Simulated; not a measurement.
# Ru2O4, a composed functional: a self-consistent calculation at fixed positions

Program: an electronic-structure code (development build), plane waves with its own PAW datasets. The cell is strained, with displaced atoms. It was generated, and needn't be a real material.

## Input

Lengths are in Å, energies in eV and positions fractional. Keys for the starting density, mixing and convergence are left out.

```yaml
crystal:
  lattice:
    - [4.461877, -0.001293, 0.004162]
    - [-0.001293, 4.45257, -0.006455]
    - [0.002877, -0.004463, 3.082184]
  atoms:
    - { symbol: Ru, position: [0.006059, 0.000435, 0.968763], spin: 2.0 }
    - { symbol: Ru, position: [0.503341, 0.511707, 0.512127], spin: -2.0 }
    - { symbol: O, position: [0.299966, 0.308687, 0.996369] }
    - { symbol: O, position: [0.180502, 0.802751, 0.525018] }
    - { symbol: O, position: [0.678376, 0.708037, 0.998171] }
    - { symbol: O, position: [0.818981, 0.205346, 0.495452] }
kpoints:
  mp_grid: { grid: [4, 4, 6], shift: [0, 0, 0] }
magnetization:
  spin_polarized: true
scf:
  occupations: { method: fermi_dirac, width: 0.1303 }
hamiltonian:
  pseudopotentials: { kind: paw }
  xc: { preset: r2scan0, exx: 0.159 }
basis:
  ecutwfc: 500
```

## Result

- Free energy: -14048.9430 eV per cell, -2341.4905 eV per atom (its zero depends on the PAW datasets)
- Energy extrapolated to zero smearing: -14048.9405 eV per cell
- Valence electrons: 56
- k-points at the start of the run: 52
- Spin: collinear
- Total spin moment of the cell: about 0.0 μB

Electrons near each atom are the smooth valence density's integral over a sphere (radii in Å: Ru 1.40, O 0.95). The spheres may overlap, only waves up to 11 Å⁻¹ are summed, and the values aren't ionic charges. The spin moments are the program's own, from other spheres that don't overlap.

| Atom | Electrons | Spin moment, μB |
|---|---|---|
| Ru 1 | 16.07 | 0.94 |
| Ru 2 | 15.82 | -1.04 |
| O 3 | 5.83 | 0.01 |
| O 4 | 5.89 | 0.04 |
| O 5 | 5.86 | -0.04 |
| O 6 | 5.82 | 0.01 |

Long-wave Fourier components of the smooth valence density, as the integral over the cell of the density times exp(-iG·r), in electrons:

| h k l | d, Å | Re | Im |
|---|---|---|---|
| 1 0 0 | 4.462 | 0.52 | -0.46 |
| 0 1 0 | 4.453 | -0.07 | 0.93 |
| 1 -1 0 | 3.153 | 21.9 | 1.10 |
| 1 1 0 | 3.151 | 21.6 | -1.65 |
| 0 0 1 | 3.082 | -0.10 | 3.37 |
| 1 0 1 | 2.538 | 10.3 | 0.40 |
| 0 1 -1 | 2.538 | 11.7 | -1.45 |
| 1 0 -1 | 2.534 | 8.78 | -1.82 |
| 0 1 1 | 2.531 | 10.2 | 0.70 |
| 2 0 0 | 2.231 | 4.23 | -1.51 |
| 0 2 0 | 2.226 | 2.37 | -0.17 |
| 1 -1 1 | 2.208 | 12.1 | 1.96 |
| 1 1 -1 | 2.204 | -12.0 | -1.75 |
| 1 1 1 | 2.203 | -11.9 | 2.61 |

This state isn't known to be the ground state.
